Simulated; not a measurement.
# Y4Ca2, PBE: a self-consistent calculation at fixed positions

Program: an electronic-structure code (development build), plane waves with its own PAW datasets. The cell is a known structure type with other elements put in, then strained and with its atoms displaced. It was generated, and needn't be a real material.

## Input

Lengths are in Å, energies in eV and positions fractional. Keys for the starting density, mixing and convergence are left out.

```yaml
crystal:
  lattice:
    - [0.067263, 5.318251, 5.297053]
    - [5.282762, 0.086966, 5.27735]
    - [5.2988, 5.314586, 0.070928]
  atoms:
    - { symbol: "Y", position: [0.638534, 0.610994, 0.585097] }
    - { symbol: "Y", position: [0.087402, 0.61395, 0.639043] }
    - { symbol: "Y", position: [0.60757, 0.60163, 0.137478] }
    - { symbol: "Y", position: [0.628336, 0.125031, 0.592855] }
    - { symbol: Ca, position: [0.04565, 0.013637, 0.977324] }
    - { symbol: Ca, position: [0.250265, 0.24485, 0.218894] }
kpoints:
  mp_grid: { grid: [3, 3, 3], shift: [0.0, 0.5, 0.5] }
magnetization:
  spin_polarized: false
scf:
  occupations: { method: fermi_dirac }
  lower_state_search: "off"
hamiltonian:
  pseudopotentials: { kind: paw }
  xc: pbe
basis:
  ecutwfc: 420
```

## Result

- Free energy: -19025.9170 eV per cell, -3170.9862 eV per atom (its zero depends on the PAW datasets)
- Energy extrapolated to zero smearing: -19025.7028 eV per cell
- Valence electrons: 64
- k-points at the start of the run: 14
- Spin: not polarised

Electrons near each atom are the smooth valence density's integral over a sphere (radii in Å: Y 1.40, Ca 1.40). The spheres may overlap, only waves up to 11 Å⁻¹ are summed, and the values aren't ionic charges.

| Atom | Electrons |
|---|---|
| Y 1 | 8.70 |
| Y 2 | 8.71 |
| Y 3 | 8.72 |
| Y 4 | 8.72 |
| Ca 5 | 8.23 |
| Ca 6 | 8.22 |

Long-wave Fourier components of the smooth valence density, as its integral over the cell times exp(-iG·r), in electrons:

| h k l | d, Å | Re | Im |
|---|---|---|---|
| 1 1 1 | 6.161 | -4.16 | -8.22 |
| 1 0 0 | 6.057 | -3.18 | 3.40 |
| 0 0 1 | 6.051 | -5.07 | 2.41 |
| 0 1 0 | 6.027 | -5.73 | 1.43 |
| 1 0 1 | 5.272 | 1.46 | -2.47 |
| 0 1 1 | 5.256 | 0.57 | -1.02 |
| 1 1 0 | 5.251 | -0.73 | -3.20 |
| 2 1 1 | 3.753 | 12.5 | -2.76 |
| 1 1 2 | 3.752 | 12.9 | 1.65 |
| 1 2 1 | 3.733 | 12.4 | 0.27 |
| 1 0 -1 | 3.697 | 12.2 | -10.5 |
| 1 -1 0 | 3.693 | 12.8 | -3.73 |
| 0 1 -1 | 3.689 | 12.9 | -2.66 |
| 2 1 2 | 3.209 | 17.4 | -12.3 |

This state isn't known to be the ground state.
